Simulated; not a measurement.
# O2Cs2Cu2, PBE with spin-orbit coupling: a self-consistent calculation at fixed positions

Program: an electronic-structure code (development build), plane waves with its own PAW datasets. The cell is strained, with displaced atoms. It was generated, and needn't be a real material.

## Input

Lengths are in Å, energies in eV and positions fractional. Keys for the starting density, mixing and convergence are left out.

```yaml
crystal:
  lattice:
    - [-5.263559, 0.011836, -0.021957]
    - [0.025467, -0.006296, 6.02737]
    - [0.000821, 5.203069, 3.008221]
  atoms:
    - { symbol: O, position: [0.749497, 0.14576, 0.71065] }
    - { symbol: O, position: [0.259213, 0.87513, 0.255216] }
    - { symbol: Cs, position: [0.754552, 0.679427, 0.677548] }
    - { symbol: Cs, position: [0.237973, 0.316776, 0.359786] }
    - { symbol: Cu, position: [0.014131, 0.008071, 0.00108], spin: 1, spin_axis: [0.00014, 0.86572, 0.50053] }
    - { symbol: Cu, position: [0.49797, 0.997632, 0.000644], spin: 1, spin_axis: [0.00014, 0.86572, 0.50053] }
kpoints:
  mp_grid: { grid: [4, 4, 4], shift: [0.5, 0.5, 0.0] }
magnetization:
  noncollinear: true
  spin_orbit: true
scf:
  occupations: { method: fermi_dirac, width: 0.0643 }
hamiltonian:
  pseudopotentials: { kind: paw_fr }
  xc: pbe
basis:
  ecutwfc: 420
```

## Result

- Free energy: -25736.3586 eV per cell, -4289.3931 eV per atom (its zero depends on the PAW datasets)
- Energy extrapolated to zero smearing: -25736.3586 eV per cell
- Valence electrons: 68
- k-points at the start of the run: 64
- Spin: spinor wavefunctions, with every site's spin moment under 0.01 μB

Electrons near each atom are the smooth valence density's integral over a sphere (radii in Å: O 0.95, Cs 1.40, Cu 1.40). The spheres may overlap, only waves up to 11 Å⁻¹ are summed, and the values aren't ionic charges.

| Atom | Electrons |
|---|---|
| O 1 | 5.52 |
| O 2 | 5.61 |
| Cs 3 | 6.68 |
| Cs 4 | 6.70 |
| Cu 5 | 18.74 |
| Cu 6 | 18.86 |

Long-wave Fourier components of the smooth valence density, as the integral over the cell of the density times exp(-iG·r), in electrons:

| h k l | d, Å | Re | Im |
|---|---|---|---|
| 1 0 0 | 5.263 | 0.22 | -1.68 |
| 0 1 0 | 5.221 | 36.8 | -1.21 |
| 0 1 1 | 5.212 | 35.4 | 0.22 |
| 0 0 1 | 5.206 | 26.3 | 0.43 |
| 1 -1 0 | 3.724 | -0.23 | -0.77 |
| 1 -1 -1 | 3.713 | 0.08 | -1.98 |
| 1 0 1 | 3.710 | -17.5 | -1.76 |
| 1 1 1 | 3.694 | -1.13 | -3.33 |
| 1 0 -1 | 3.693 | 16.8 | -1.95 |
| 1 1 0 | 3.689 | -0.66 | -3.59 |
| 0 2 1 | 3.014 | 43.8 | -1.96 |
| 0 1 -1 | 3.010 | 27.5 | 1.70 |
| 0 1 2 | 3.005 | 27.4 | -3.27 |
| 2 0 0 | 2.632 | 14.5 | -1.82 |

This state isn't known to be the ground state.
